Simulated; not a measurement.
# InAg, PBE: a self-consistent calculation at fixed positions

Program: an electronic-structure code (development build), plane waves with its own PAW datasets. The cell is a known structure type with other elements put in, at an estimated volume. It was generated, and needn't be a real material.

## Input

Lengths are in Å, energies in eV and positions fractional. Keys for the starting density, mixing and convergence are left out.

```yaml
crystal:
  lattice:
    - [3.389698, 0.0, 0.0]
    - [-1.694849, 2.935572, 0.0]
    - [-1.694849, 0.978524, 4.165315]
  atoms:
    - { symbol: In, position: [0.5, 0.5, 0.5] }
    - { symbol: Ag, position: [0.0, 0.0, 0.0] }
kpoints:
  mp_grid: { grid: [6, 6, 4], shift: [0.0, 0.0, 0.5] }
magnetization:
  spin_polarized: false
scf:
  occupations: { method: fermi_dirac }
  lower_state_search: "off"
hamiltonian:
  pseudopotentials: { kind: paw }
  xc: pbe
basis:
  ecutwfc: 420
```

## Result

- Free energy: -13188.2527 eV per cell, -6594.1264 eV per atom (its zero depends on the PAW datasets)
- Energy extrapolated to zero smearing: -13188.2368 eV per cell
- Valence electrons: 32
- k-points at the start of the run: 42
- Spin: not polarised

Electrons near each atom are the smooth valence density's integral over a sphere (radii in Å: In 1.40, Ag 1.40). The spheres may overlap, only waves up to 11 Å⁻¹ are summed, and the values aren't ionic charges.

| Atom | Electrons |
|---|---|
| In 1 | 11.49 |
| Ag 2 | 18.10 |

Long-wave Fourier components of the smooth valence density, as its integral over the cell times exp(-iG·r), in electrons:

| h k l | d, Å | Re | Im |
|---|---|---|---|
| 0 0 1 | 4.165 | 5.68 | 0.00 |
| 0 1 0 | 2.858 | 4.94 | 0.00 |
| 1 0 0 | 2.858 | 4.94 | 0.00 |
| 1 -1 -1 | 2.858 | 4.94 | 0.00 |
| 0 1 1 | 2.657 | 18.1 | 0.00 |
| 1 0 -1 | 2.657 | 18.1 | 0.00 |
| 1 -1 0 | 2.657 | 18.1 | 0.00 |
| 0 1 -1 | 2.139 | 14.3 | 0.00 |
| 1 -1 -2 | 2.139 | 14.3 | 0.00 |
| 1 0 1 | 2.139 | 14.3 | 0.00 |
| 0 0 2 | 2.083 | 13.8 | 0.00 |
| 0 1 2 | 1.903 | 3.37 | 0.00 |
| 1 0 -2 | 1.903 | 3.37 | 0.00 |
| 1 -1 1 | 1.903 | 3.37 | 0.00 |

This state isn't known to be the ground state.
